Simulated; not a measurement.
# CrNa2F6, r2SCAN: a self-consistent calculation at fixed positions

Program: an electronic-structure code (development build), plane waves with its own PAW datasets. The cell is a known structure type with other elements put in, at an estimated volume. It was generated, and needn't be a real material.

## Input

Lengths are in Å, energies in eV and positions fractional. Keys for the starting density, mixing and convergence are left out.

```yaml
crystal:
  lattice:
    - [0.0, 3.838765, 3.838765]
    - [3.838765, 0.0, 3.838765]
    - [3.838765, 3.838765, 0.0]
  atoms:
    - { symbol: Cr, position: [0.0, 0.0, 0.0] }
    - { symbol: Na, position: [0.25, 0.25, 0.25] }
    - { symbol: Na, position: [0.75, 0.75, 0.75] }
    - { symbol: F, position: [0.798, 0.202, 0.202] }
    - { symbol: F, position: [0.202, 0.798, 0.202] }
    - { symbol: F, position: [0.202, 0.798, 0.798] }
    - { symbol: F, position: [0.798, 0.202, 0.798] }
    - { symbol: F, position: [0.202, 0.202, 0.798] }
    - { symbol: F, position: [0.798, 0.798, 0.202] }
kpoints:
  mp_grid: { grid: [4, 4, 4], shift: [0.0, 0.0, 0.0] }
magnetization:
  spin_polarized: false
scf:
  occupations: { method: gaussian, width: 0.0215 }
  lower_state_search: "off"
hamiltonian:
  pseudopotentials: { kind: paw }
  xc: r2scan
basis:
  ecutwfc: 500
```

## Result

- Free energy: -11215.9331 eV per cell, -1246.2148 eV per atom (its zero depends on the PAW datasets)
- Energy extrapolated to zero smearing: -11215.9301 eV per cell
- Valence electrons: 74
- k-points at the start of the run: 8
- Spin: not polarised

Electrons near each atom are the smooth valence density's integral over a sphere (radii in Å: Cr 1.40, Na 1.40, F 0.96). The spheres may overlap, only waves up to 11 Å⁻¹ are summed, and the values aren't ionic charges.

| Atom | Electrons |
|---|---|
| Cr 1 | 22.83 |
| Na 2 | 8.13 |
| Na 3 | 8.13 |
| F 4 | 7.02 |
| F 5 | 7.02 |
| F 6 | 7.02 |
| F 7 | 7.02 |
| F 8 | 7.02 |
| F 9 | 7.02 |

Long-wave Fourier components of the smooth valence density, as its integral over the cell times exp(-iG·r), in electrons:

| h k l | d, Å | Re | Im |
|---|---|---|---|
| 0 1 0 | 4.433 | 22.3 | 0.00 |
| 1 0 0 | 4.433 | 22.3 | 0.00 |
| 1 1 1 | 4.433 | 22.3 | 0.00 |
| 0 0 1 | 4.433 | 22.3 | 0.00 |
| 0 1 1 | 3.839 | 10.5 | 0.00 |
| 1 0 1 | 3.839 | 10.5 | 0.00 |
| 1 1 0 | 3.839 | 10.5 | 0.00 |
| 0 1 -1 | 2.714 | 14.6 | 0.00 |
| 1 0 -1 | 2.714 | 14.6 | 0.00 |
| 1 1 2 | 2.714 | 14.6 | 0.00 |
| 1 2 1 | 2.714 | 14.6 | 0.00 |
| 1 -1 0 | 2.714 | 14.6 | 0.00 |
| 2 1 1 | 2.714 | 14.6 | 0.00 |
| 0 1 2 | 2.315 | 5.86 | 0.00 |

This state isn't known to be the ground state.
